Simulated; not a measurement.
# Nb4Ir4Ge4, a composed functional: a self-consistent calculation at fixed positions

Program: an electronic-structure code (development build), plane waves with its own PAW datasets. The cell is a slab in vacuum. It was generated, and needn't be a real material.

## Input

Lengths are in Å, energies in eV and positions fractional. Keys for the starting density, mixing and convergence are left out.

```yaml
crystal:
  lattice:
    - [7.740212, 0.0, 0.0]
    - [0.007794, -4.020275, 0.0]
    - [0.0, 0.0, 22.85027887]
  atoms:
    - { symbol: Nb, position: [0.68388, 0.264244, 0.37198671] }
    - { symbol: Nb, position: [0.17536, 0.767542, 0.53247805] }
    - { symbol: Nb, position: [0.81923, 0.247258, 0.51931188] }
    - { symbol: Nb, position: [0.314697, 0.741578, 0.38868378] }
    - { symbol: Ir, position: [0.445127, 0.254683, 0.48223525] }
    - { symbol: Ir, position: [0.947044, 0.746505, 0.42541298] }
    - { symbol: Ir, position: [0.072916, 0.245073, 0.62801329] }
    - { symbol: Ir, position: [0.552804, 0.75852, 0.56882138] }
    - { symbol: Ge, position: [0.375866, 0.25085, 0.59328237] }
    - { symbol: Ge, position: [0.864634, 0.763264, 0.60186446] }
    - { symbol: Ge, position: [0.114008, 0.262227, 0.45267374] }
    - { symbol: Ge, position: [0.626965, 0.757848, 0.45542564] }
kpoints:
  mp_grid: { grid: [3, 5, 1], shift: [0.5, 0.0, 0.0] }
magnetization:
  spin_polarized: false
scf:
  occupations: { method: methfessel_paxton, width: 0.1875 }
  lower_state_search: "off"
hamiltonian:
  pseudopotentials: { kind: paw }
  xc:
    exchange: { pbe: { weight: 1.0, kappa: 0.924, mu: 0.1542 } }
    correlation: pbe
efield:
  axis: 3
  dipole_correction: true
basis:
  ecutwfc: 420
```

## Result

- Free energy: -82429.2838 eV per cell, -6869.1070 eV per atom (its zero depends on the PAW datasets)
- Energy extrapolated to zero smearing: -82429.2831 eV per cell
- Valence electrons: 176
- k-points at the start of the run: 8
- Spin: not polarised

Electrons near each atom are the smooth valence density's integral over a sphere (radii in Å: Nb 1.40, Ir 1.40, Ge 1.40). The spheres may overlap, only waves up to 11 Å⁻¹ are summed, and the values aren't ionic charges.

| Atom | Electrons |
|---|---|
| Nb 1 | 10.88 |
| Nb 2 | 11.03 |
| Nb 3 | 11.05 |
| Nb 4 | 10.91 |
| Ir 5 | 15.99 |
| Ir 6 | 15.93 |
| Ir 7 | 15.75 |
| Ir 8 | 15.97 |
| Ge 9 | 13.20 |
| Ge 10 | 13.04 |
| Ge 11 | 13.34 |
| Ge 12 | 13.32 |

Long-wave Fourier components of the smooth valence density, as the integral over the cell of the density times exp(-iG·r), in electrons:

| h k l | d, Å | Re | Im |
|---|---|---|---|
| 0 0 1 | 22.850 | -152 | 4.45 |
| 0 0 2 | 11.425 | 92.4 | -6.05 |
| 1 0 0 | 7.740 | 0.18 | -0.47 |
| 0 0 3 | 7.617 | -25.7 | 3.04 |
| 1 0 1 | 7.331 | 7.40 | 6.67 |
| 1 0 -1 | 7.331 | -3.29 | -6.01 |
| 1 0 2 | 6.408 | -13.7 | -5.16 |
| 1 0 -2 | 6.408 | -0.61 | 5.19 |
| 0 0 4 | 5.713 | -21.0 | 4.18 |
| 1 0 3 | 5.429 | 14.5 | -4.86 |
| 1 0 -3 | 5.429 | 8.62 | 4.21 |
| 1 0 4 | 4.596 | -9.62 | 16.7 |
| 1 0 -4 | 4.596 | -14.6 | -16.1 |
| 0 0 5 | 4.570 | 36.6 | -13.1 |

This state isn't known to be the ground state.
